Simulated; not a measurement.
# Cd3YAuTmSn, r2SCAN: a self-consistent calculation at fixed positions

Program: an electronic-structure code (development build), plane waves with its own PAW datasets. The cell is a stack of two films. It was generated, and needn't be a real material.

## Input

Lengths are in Å, energies in eV and positions fractional. Keys for the starting density, mixing and convergence are left out.

```yaml
crystal:
  lattice:
    - [5.033399, -0.06709, 0.002433]
    - [2.574802, -4.536466, 0.018295]
    - [0.004365, -0.035374, 8.9906]
  atoms:
    - { symbol: Cd, position: [0.742864, 0.170748, 0.055966] }
    - { symbol: Cd, position: [0.409195, 0.806978, 0.35715] }
    - { symbol: "Y", position: [0.681643, 0.195099, 0.46727] }
    - { symbol: Cd, position: [0.099501, 0.501456, 0.200044] }
    - { symbol: Au, position: [0.505759, 0.675086, 0.957113] }
    - { symbol: Tm, position: [0.551958, 0.713133, 0.651605], spin: 2.0 }
    - { symbol: Sn, position: [0.126621, 0.37229, 0.835458] }
kpoints:
  mp_grid: { grid: [4, 4, 2], shift: [0.5, 0.5, 0.0] }
magnetization:
  spin_polarized: true
scf:
  occupations: { method: fermi_dirac }
hamiltonian:
  pseudopotentials: { kind: paw }
  xc: r2scan
basis:
  ecutwfc: 500
```

## Result

- Free energy: -60787.6272 eV per cell, -8683.9467 eV per atom (its zero depends on the PAW datasets)
- Energy extrapolated to zero smearing: -60787.5303 eV per cell
- Valence electrons: 127
- k-points at the start of the run: 16
- Spin: collinear
- Total spin moment of the cell: about 1.2 μB

Electrons near each atom are the smooth valence density's integral over a sphere (radii in Å: Cd 1.40, Y 1.40, Au 1.40, Tm 1.40, Sn 1.40). The spheres may overlap, only waves up to 11 Å⁻¹ are summed, and the values aren't ionic charges. The spin moments are the program's own, from other spheres that don't overlap.

| Atom | Electrons | Spin moment, μB |
|---|---|---|
| Cd 1 | 18.74 | 0.00 |
| Cd 2 | 18.86 | -0.01 |
| Y 3 | 8.81 | -0.07 |
| Cd 4 | 18.60 | 0.00 |
| Au 5 | 17.90 | 0.00 |
| Tm 6 | 20.90 | 1.42 |
| Sn 7 | 12.13 | 0.00 |

Long-wave Fourier components of the smooth valence density, as its integral over the cell times exp(-iG·r), in electrons:

| h k l | d, Å | Re | Im |
|---|---|---|---|
| 0 0 1 | 8.990 | 13.5 | -7.81 |
| 0 1 0 | 4.502 | -19.0 | 18.3 |
| 0 0 2 | 4.495 | 4.11 | -1.68 |
| 1 1 0 | 4.442 | 3.48 | -25.2 |
| 1 0 0 | 4.344 | -29.5 | 3.50 |
| 0 1 1 | 4.038 | -16.8 | -21.0 |
| 0 1 -1 | 4.013 | -4.99 | -13.9 |
| 1 1 1 | 3.990 | 22.4 | 8.76 |
| 1 1 -1 | 3.976 | -15.1 | 17.8 |
| 1 0 -1 | 3.916 | 21.3 | 17.3 |
| 1 0 1 | 3.907 | 6.44 | -7.82 |
| 0 1 2 | 3.193 | 12.3 | -4.99 |
| 0 1 -2 | 3.169 | 20.2 | -14.6 |
| 1 1 2 | 3.167 | 42.0 | 0.89 |

This state isn't known to be the ground state. An open f shell has many self-consistent states, and a run often ends in a higher one.
